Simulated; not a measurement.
# Cs4Sn2As4, r2SCAN: a self-consistent calculation at fixed positions

Program: an electronic-structure code (development build), plane waves with its own PAW datasets. The cell is strained, with displaced atoms. It was generated, and needn't be a real material.

## Input

Lengths are in Å, energies in eV and positions fractional. Keys for the starting density, mixing and convergence are left out.

```yaml
crystal:
  lattice:
    - [0.110837, -0.096465, 6.919918]
    - [7.352761, -3.934892, 3.630426]
    - [7.170135, 3.798825, -3.396779]
  atoms:
    - { symbol: Cs, position: [0.309935, 0.032898, 0.651601] }
    - { symbol: Cs, position: [0.601402, 0.988902, 0.294058] }
    - { symbol: Cs, position: [0.132026, 0.705686, 0.032942] }
    - { symbol: Cs, position: [0.835539, 0.309075, 0.988062] }
    - { symbol: Sn, position: [0.242981, 0.50323, 0.473592] }
    - { symbol: Sn, position: [0.711143, 0.506291, 0.504733] }
    - { symbol: As, position: [0.359972, 0.736264, 0.450422] }
    - { symbol: As, position: [0.656203, 0.240931, 0.561922] }
    - { symbol: As, position: [0.195989, 0.421961, 0.787118] }
    - { symbol: As, position: [0.783256, 0.633918, 0.214857] }
kpoints:
  mp_grid: { grid: [4, 3, 3], shift: [0.0, 0.5, 0.5] }
magnetization:
  spin_polarized: false
scf:
  occupations: { method: cold, width: 0.0156 }
  lower_state_search: "off"
hamiltonian:
  pseudopotentials: { kind: paw }
  xc: r2scan
basis:
  ecutwfc: 500
```

## Result

- Free energy: -54282.6810 eV per cell, -5428.2681 eV per atom (its zero depends on the PAW datasets)
- Energy extrapolated to zero smearing: -54282.6810 eV per cell
- Valence electrons: 124
- k-points at the start of the run: 19
- Spin: not polarised

Electrons near each atom are the smooth valence density's integral over a sphere (radii in Å: Cs 1.40, Sn 1.40, As 1.40). The spheres may overlap, only waves up to 11 Å⁻¹ are summed, and the values aren't ionic charges.

| Atom | Electrons |
|---|---|
| Cs 1 | 6.69 |
| Cs 2 | 6.70 |
| Cs 3 | 6.71 |
| Cs 4 | 6.69 |
| Sn 5 | 12.45 |
| Sn 6 | 12.57 |
| As 7 | 14.51 |
| As 8 | 14.25 |
| As 9 | 13.94 |
| As 10 | 14.11 |

Long-wave Fourier components of the smooth valence density, as its integral over the cell times exp(-iG·r), in electrons:

| h k l | d, Å | Re | Im |
|---|---|---|---|
| 0 1 1 | 7.258 | 39.6 | -1.10 |
| 0 1 0 | 6.808 | -37.2 | 3.78 |
| 0 0 1 | 6.707 | -36.2 | -2.58 |
| 1 1 0 | 6.321 | 0.56 | 1.64 |
| 1 0 -1 | 6.168 | 6.78 | -0.77 |
| 1 1 -1 | 5.197 | -7.20 | -1.62 |
| 1 0 0 | 5.056 | -10.6 | -0.29 |
| 1 2 0 | 4.300 | 18.3 | -6.92 |
| 1 1 1 | 4.171 | -26.4 | 5.94 |
| 1 0 -2 | 4.155 | -28.4 | -0.67 |
| 1 -1 -1 | 4.127 | 18.1 | 1.40 |
| 0 2 1 | 4.121 | -27.6 | 10.8 |
| 0 1 2 | 4.054 | -19.0 | -8.07 |
| 1 2 1 | 4.025 | -2.78 | 1.34 |

This state isn't known to be the ground state.
